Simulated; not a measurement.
# Y8K8S16, a composed functional: a self-consistent calculation at fixed positions

Program: an electronic-structure code (development build), plane waves with its own PAW datasets. The cell is strained, with displaced atoms. It was generated, and needn't be a real material.

## Input

Lengths are in Å, energies in eV and positions fractional. Keys for the starting density, mixing and convergence are left out.

```yaml
crystal:
  lattice:
    - [11.801402, 7.066453, -0.105462]
    - [-3.735787, 6.723483, 0.110926]
    - [-0.147628, -2.210226, 7.102089]
  atoms:
    - { symbol: "Y", position: [0.123935, 0.373957, 0.495484] }
    - { symbol: "Y", position: [0.124916, 0.872345, 0.488029] }
    - { symbol: "Y", position: [0.371024, 0.123051, 0.500478] }
    - { symbol: "Y", position: [0.368949, 0.625938, 0.497784] }
    - { symbol: "Y", position: [0.626606, 0.368032, 0.497685] }
    - { symbol: "Y", position: [0.626032, 0.895716, 0.510905] }
    - { symbol: "Y", position: [0.877555, 0.129415, 0.52624] }
    - { symbol: "Y", position: [0.871333, 0.638476, 0.499963] }
    - { symbol: K, position: [0.002597, 0.008445, 0.005835] }
    - { symbol: K, position: [0.00527, 0.50951, 0.011547] }
    - { symbol: K, position: [0.253723, 0.245055, 0.998809] }
    - { symbol: K, position: [0.248495, 0.755846, 0.009778] }
    - { symbol: K, position: [0.503649, 0.992239, 0.008839] }
    - { symbol: K, position: [0.497455, 0.508522, 0.01052] }
    - { symbol: K, position: [0.756013, 0.244344, 0.998661] }
    - { symbol: K, position: [0.756276, 0.738148, 0.986573] }
    - { symbol: S, position: [0.067381, 0.167426, 0.707943] }
    - { symbol: S, position: [0.052851, 0.674477, 0.706234] }
    - { symbol: S, position: [0.305625, 0.435336, 0.705267] }
    - { symbol: S, position: [0.319881, 0.926653, 0.714904] }
    - { symbol: S, position: [0.559809, 0.197906, 0.711674] }
    - { symbol: S, position: [0.55882, 0.683441, 0.729202] }
    - { symbol: S, position: [0.806709, 0.435217, 0.691246] }
    - { symbol: S, position: [0.807653, 0.926926, 0.689355] }
    - { symbol: S, position: [0.188547, 0.076252, 0.295495] }
    - { symbol: S, position: [0.191917, 0.582433, 0.298702] }
    - { symbol: S, position: [0.446293, 0.31799, 0.304673] }
    - { symbol: S, position: [0.439121, 0.800966, 0.29765] }
    - { symbol: S, position: [0.684588, 0.066018, 0.284996] }
    - { symbol: S, position: [0.692272, 0.572419, 0.295911] }
    - { symbol: S, position: [0.939356, 0.333569, 0.298787] }
    - { symbol: S, position: [0.946595, 0.827815, 0.295485] }
kpoints:
  mp_grid: { grid: [2, 3, 3], shift: [0.5, 0.5, 0.0] }
magnetization:
  spin_polarized: false
scf:
  occupations: { method: fermi_dirac }
  lower_state_search: "off"
hamiltonian:
  pseudopotentials: { kind: paw }
  xc: { exchange: { rpbe: 0.19, pbe: 0.81 }, correlation: lda }
basis:
  ecutwfc: 420
```

## Result

- Free energy: -58394.6314 eV per cell, -1824.8322 eV per atom (its zero depends on the PAW datasets)
- Energy extrapolated to zero smearing: -58394.6314 eV per cell
- Valence electrons: 256
- k-points at the start of the run: 9
- Spin: not polarised

Electrons near each atom are the smooth valence density's integral over a sphere (radii in Å: Y 1.40, K 1.40, S 1.32). The spheres may overlap, only waves up to 11 Å⁻¹ are summed, and the values aren't ionic charges.

| Atom | Electrons |
|---|---|
| Y 1 | 8.93 |
| Y 2 | 8.97 |
| Y 3 | 8.90 |
| Y 4 | 8.99 |
| Y 5 | 8.97 |
| Y 6 | 8.91 |
| Y 7 | 8.93 |
| Y 8 | 9.00 |
| K 9 | 7.91 |
| K 10 | 7.90 |
| K 11 | 7.90 |
| K 12 | 7.91 |
| K 13 | 7.92 |
| K 14 | 7.92 |
| K 15 | 7.89 |
| K 16 | 7.90 |
| S 17 | 5.53 |
| S 18 | 5.50 |
| S 19 | 5.53 |
| S 20 | 5.52 |
| S 21 | 5.53 |
| S 22 | 5.46 |
| S 23 | 5.57 |
| S 24 | 5.64 |
| S 25 | 5.57 |
| S 26 | 5.58 |
| S 27 | 5.53 |
| S 28 | 5.53 |
| S 29 | 5.51 |
| S 30 | 5.50 |
| S 31 | 5.51 |
| S 32 | 5.54 |

Long-wave Fourier components of the smooth valence density, as the integral over the cell of the density times exp(-iG·r), in electrons:

| h k l | d, Å | Re | Im |
|---|---|---|---|
| 1 0 0 | 13.538 | 0.54 | -0.56 |
| 0 1 0 | 7.474 | 0.67 | 1.41 |
| 0 0 1 | 7.118 | -35.0 | -0.39 |
| 1 0 -1 | 6.808 | 1.84 | -0.05 |
| 2 0 0 | 6.769 | -0.60 | -0.22 |
| 1 -1 0 | 6.571 | -0.84 | -0.68 |
| 1 1 0 | 6.516 | 0.64 | 0.62 |
| 1 0 1 | 5.891 | -3.75 | -0.82 |
| 0 1 -1 | 5.890 | -1.30 | 0.14 |
| 1 1 -1 | 5.692 | -0.33 | -1.72 |
| 2 0 -1 | 5.398 | 4.09 | 1.17 |
| 1 -1 1 | 5.150 | -0.98 | 2.55 |
| 2 -1 0 | 5.042 | 2.72 | -1.87 |
| 2 1 0 | 4.992 | -1.77 | -1.12 |

This state isn't known to be the ground state.
